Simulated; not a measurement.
# Al6Pt3, PBE: a self-consistent calculation at fixed positions

Program: an electronic-structure code (development build), plane waves with its own PAW datasets. The cell is a known structure type with other elements put in, then strained and with its atoms displaced. It was generated, and needn't be a real material.

## Input

Lengths are in Å, energies in eV and positions fractional. Keys for the starting density, mixing and convergence are left out.

```yaml
crystal:
  lattice:
    - [3.478891, 5.529094, -0.218405]
    - [-3.200605, 5.368425, -0.121014]
    - [-0.057099, -0.114892, 3.792488]
  atoms:
    - { symbol: Al, position: [0.226185, 0.777381, 0.501001] }
    - { symbol: Al, position: [0.773043, 0.006619, 0.484397] }
    - { symbol: Al, position: [0.011115, 0.218081, 0.48926] }
    - { symbol: Al, position: [0.577092, 0.424683, 0.002434] }
    - { symbol: Al, position: [0.419781, 0.00866, 0.978218] }
    - { symbol: Al, position: [0.999978, 0.582757, 0.003398] }
    - { symbol: Pt, position: [0.315338, 0.34878, 0.522444] }
    - { symbol: Pt, position: [0.658017, 0.673715, 0.501511] }
    - { symbol: Pt, position: [0.003543, 0.996041, 0.007566] }
kpoints:
  mp_grid: { grid: [3, 3, 5], shift: [0.0, 0.0, 0.0] }
magnetization:
  spin_polarized: false
scf:
  occupations: { method: fermi_dirac, width: 0.0296 }
  lower_state_search: "off"
hamiltonian:
  pseudopotentials: { kind: paw }
  xc: pbe
basis:
  ecutwfc: 420
```

## Result

- Free energy: -40799.0309 eV per cell, -4533.2257 eV per atom (its zero depends on the PAW datasets)
- Energy extrapolated to zero smearing: -40799.0269 eV per cell
- Valence electrons: 72
- k-points at the start of the run: 23
- Spin: not polarised

Electrons near each atom are the smooth valence density's integral over a sphere (radii in Å: Al 1.40, Pt 1.40). The spheres may overlap, only waves up to 11 Å⁻¹ are summed, and the values aren't ionic charges.

| Atom | Electrons |
|---|---|
| Al 1 | 2.80 |
| Al 2 | 2.68 |
| Al 3 | 2.89 |
| Al 4 | 2.11 |
| Al 5 | 2.12 |
| Al 6 | 2.14 |
| Pt 7 | 17.25 |
| Pt 8 | 17.18 |
| Pt 9 | 17.69 |

Long-wave Fourier components of the smooth valence density, as its integral over the cell times exp(-iG·r), in electrons:

| h k l | d, Å | Re | Im |
|---|---|---|---|
| 1 0 0 | 5.813 | 1.93 | -1.77 |
| 0 1 0 | 5.568 | 0.53 | 1.44 |
| 1 1 0 | 5.436 | 0.96 | -0.13 |
| 0 0 1 | 3.786 | -13.0 | 1.27 |
| 1 -1 0 | 3.336 | 34.2 | 3.02 |
| 1 0 -1 | 3.257 | 19.7 | 2.07 |
| 2 1 0 | 3.251 | 33.6 | 2.09 |
| 1 1 -1 | 3.199 | 22.9 | 1.92 |
| 0 1 -1 | 3.143 | 20.6 | 0.89 |
| 1 2 0 | 3.122 | 32.7 | -1.02 |
| 0 1 1 | 3.119 | 22.8 | -2.13 |
| 1 0 1 | 3.094 | 21.9 | -0.78 |
| 1 1 1 | 3.022 | 19.6 | -1.13 |
| 2 0 0 | 2.906 | -0.48 | -2.51 |

This state isn't known to be the ground state.
